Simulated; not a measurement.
# HgCl2, revPBE: a self-consistent calculation at fixed positions

Program: an electronic-structure code (development build), plane waves with its own PAW datasets. The cell is a known structure type with other elements put in, at an estimated volume, with no exact symmetry. It was generated, and needn't be a real material.

## Input

Lengths are in Å, energies in eV and positions fractional. Keys for the starting density, mixing and convergence are left out.

```yaml
crystal:
  lattice:
    - [3.84352048, -0.09864688, 0.07044108]
    - [-2.00719049, 3.44542184, -0.08848524]
    - [0.16914391, -2.36201972, 6.36280488]
  atoms:
    - { symbol: Hg, position: [0.931352, 0.962026, 0.009412] }
    - { symbol: Cl, position: [0.199515, 0.435891, 0.690405] }
    - { symbol: Cl, position: [0.660761, 0.473588, 0.274339] }
kpoints:
  mp_grid: { grid: [6, 6, 3], shift: [0.0, 0.0, 0.0] }
magnetization:
  spin_polarized: false
scf:
  occupations: { method: tetrahedron }
  lower_state_search: "off"
hamiltonian:
  pseudopotentials: { kind: paw }
  xc: revpbe
basis:
  ecutwfc: 420
```

## Result

- Free energy: -15989.3575 eV per cell, -5329.7858 eV per atom (its zero depends on the PAW datasets)
- Valence electrons: 34
- k-points at the start of the run: 56
- Spin: not polarised

Electrons near each atom are the smooth valence density's integral over a sphere (radii in Å: Hg 1.40, Cl 1.28). The spheres may overlap, only waves up to 11 Å⁻¹ are summed, and the values aren't ionic charges.

| Atom | Electrons |
|---|---|
| Hg 1 | 18.27 |
| Cl 2 | 6.06 |
| Cl 3 | 6.10 |

Long-wave Fourier components of the smooth valence density, as the integral over the cell of the density times exp(-iG·r), in electrons:

| h k l | d, Å | Re | Im |
|---|---|---|---|
| 0 0 1 | 6.322 | 14.4 | -1.32 |
| 0 1 -1 | 3.356 | 14.1 | 4.17 |
| 1 -1 0 | 3.334 | 15.1 | 2.88 |
| 1 -1 1 | 3.261 | 5.67 | -0.28 |
| 1 0 0 | 3.232 | 11.1 | 5.10 |
| 0 1 0 | 3.164 | 5.50 | 0.98 |
| 0 0 2 | 3.161 | 6.50 | -3.01 |
| 1 0 -1 | 3.078 | 4.89 | 3.85 |
| 0 1 -2 | 2.798 | 16.8 | 4.48 |
| 1 -1 -1 | 2.712 | 16.3 | 3.09 |
| 1 0 1 | 2.712 | 15.7 | 7.24 |
| 1 -1 2 | 2.598 | 12.3 | 1.34 |
| 0 1 1 | 2.492 | 12.0 | 2.55 |
| 1 0 -2 | 2.459 | 11.6 | 6.01 |

This state isn't known to be the ground state.
